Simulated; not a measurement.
# KO3Ni2, r2SCAN: a self-consistent calculation at fixed positions

Program: an electronic-structure code (development build), plane waves with its own PAW datasets. The cell is a known structure type with other elements put in, at an estimated volume. It was generated, and needn't be a real material.

## Input

Lengths are in Å, energies in eV and positions fractional. Keys for the starting density, mixing and convergence are left out.

```yaml
crystal:
  lattice:
    - [3.25234357, 0.0, 0.0]
    - [-1.62617178, 2.81661315, 0.0]
    - [0.0, 0.0, 8.30217521]
  atoms:
    - { symbol: K, position: [0.0, 0.0, 0.5] }
    - { symbol: O, position: [0.33333, 0.66667, 0.665] }
    - { symbol: O, position: [0.66667, 0.33333, 0.335] }
    - { symbol: O, position: [0.0, 0.0, 0.0] }
    - { symbol: Ni, position: [0.33333, 0.66667, 0.1647] }
    - { symbol: Ni, position: [0.66667, 0.33333, 0.8353] }
kpoints:
  mp_grid: { grid: [6, 6, 2], shift: [0.0, 0.0, 0.5] }
magnetization:
  spin_polarized: false
scf:
  occupations: { method: fermi_dirac }
  lower_state_search: "off"
hamiltonian:
  pseudopotentials: { kind: paw }
  xc: r2scan
basis:
  ecutwfc: 500
```

## Result

- Free energy: -14931.9274 eV per cell, -2488.6546 eV per atom (its zero depends on the PAW datasets)
- Energy extrapolated to zero smearing: -14931.7941 eV per cell
- Valence electrons: 63
- k-points at the start of the run: 10
- Spin: not polarised

Electrons near each atom are the smooth valence density's integral over a sphere (radii in Å: K 1.40, O 0.95, Ni 1.38). The spheres may overlap, only waves up to 11 Å⁻¹ are summed, and the values aren't ionic charges.

| Atom | Electrons |
|---|---|
| K 1 | 8.19 |
| O 2 | 5.48 |
| O 3 | 5.48 |
| O 4 | 5.45 |
| Ni 5 | 16.88 |
| Ni 6 | 16.88 |

Long-wave Fourier components of the smooth valence density, as its integral over the cell times exp(-iG·r), in electrons:

| h k l | d, Å | Re | Im |
|---|---|---|---|
| 0 0 1 | 8.302 | 9.17 | 0.00 |
| 0 0 2 | 4.151 | -7.97 | 0.00 |
| 0 1 0 | 2.817 | -8.30 | 0.00 |
| 1 0 0 | 2.817 | -8.30 | 0.00 |
| 1 -1 0 | 2.817 | -8.30 | 0.00 |
| 0 0 3 | 2.767 | -18.0 | 0.00 |
| 0 1 1 | 2.667 | 7.94 | 0.00 |
| 0 1 -1 | 2.667 | -17.7 | 0.00 |
| 1 0 1 | 2.667 | -17.7 | 0.00 |
| 1 0 -1 | 2.667 | 7.94 | 0.00 |
| 1 -1 1 | 2.667 | 7.94 | 0.00 |
| 1 -1 -1 | 2.667 | -17.7 | 0.00 |
| 0 1 2 | 2.331 | 38.0 | 0.00 |
| 0 1 -2 | 2.331 | -8.59 | 0.00 |

This state isn't known to be the ground state.
